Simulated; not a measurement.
# S6Ru2, PBE: a self-consistent calculation at fixed positions

Program: an electronic-structure code (development build), plane waves with its own PAW datasets. The cell is a known structure type with other elements put in, at an estimated volume. It was generated, and needn't be a real material.

## Input

Lengths are in Å, energies in eV and positions fractional. Keys for the starting density, mixing and convergence are left out.

```yaml
crystal:
  lattice:
    - [5.691937, 0.0, 0.0]
    - [-2.845968, 4.929366, 0.0]
    - [0.0, 0.0, 5.253309]
  atoms:
    - { symbol: S, position: [0.31, 0.0, 0.25] }
    - { symbol: S, position: [0.31, 0.31, 0.75] }
    - { symbol: S, position: [0.0, 0.31, 0.25] }
    - { symbol: S, position: [0.69, 0.0, 0.75] }
    - { symbol: S, position: [0.69, 0.69, 0.25] }
    - { symbol: S, position: [0.0, 0.69, 0.75] }
    - { symbol: Ru, position: [0.0, 0.0, 0.0] }
    - { symbol: Ru, position: [0.0, 0.0, 0.5] }
kpoints:
  mp_grid: { grid: [4, 4, 4], shift: [0.0, 0.0, 0.5] }
magnetization:
  spin_polarized: false
scf:
  occupations: { method: cold, width: 0.0238 }
  lower_state_search: "off"
hamiltonian:
  pseudopotentials: { kind: paw }
  xc: pbe
basis:
  ecutwfc: 420
```

## Result

- Free energy: -17166.5359 eV per cell, -2145.8170 eV per atom (its zero depends on the PAW datasets)
- Energy extrapolated to zero smearing: -17166.5347 eV per cell
- Valence electrons: 68
- k-points at the start of the run: 8
- Spin: not polarised

Electrons near each atom are the smooth valence density's integral over a sphere (radii in Å: S 1.32, Ru 1.40). The spheres may overlap, only waves up to 11 Å⁻¹ are summed, and the values aren't ionic charges.

| Atom | Electrons |
|---|---|
| S 1 | 5.49 |
| S 2 | 5.49 |
| S 3 | 5.49 |
| S 4 | 5.49 |
| S 5 | 5.49 |
| S 6 | 5.49 |
| Ru 7 | 16.33 |
| Ru 8 | 16.33 |

Long-wave Fourier components of the smooth valence density, as its integral over the cell times exp(-iG·r), in electrons:

| h k l | d, Å | Re | Im |
|---|---|---|---|
| 1 0 0 | 4.929 | 28.2 | 0.00 |
| 1 -1 0 | 4.929 | 28.2 | 0.00 |
| 0 1 0 | 4.929 | 28.2 | 0.00 |
| 2 -1 0 | 2.846 | 11.5 | 0.00 |
| 1 1 0 | 2.846 | 11.5 | 0.00 |
| 1 -2 0 | 2.846 | 11.5 | 0.00 |
| 0 0 2 | 2.627 | 4.90 | 0.00 |
| 2 -1 1 | 2.502 | 8.88 | 0.00 |
| 2 -1 -1 | 2.502 | -8.88 | 0.00 |
| 1 1 1 | 2.502 | -8.88 | 0.00 |
| 1 1 -1 | 2.502 | 8.88 | 0.00 |
| 1 -2 1 | 2.502 | -8.88 | 0.00 |
| 1 -2 -1 | 2.502 | 8.88 | 0.00 |
| 2 0 0 | 2.465 | 13.8 | 0.00 |

This state isn't known to be the ground state.
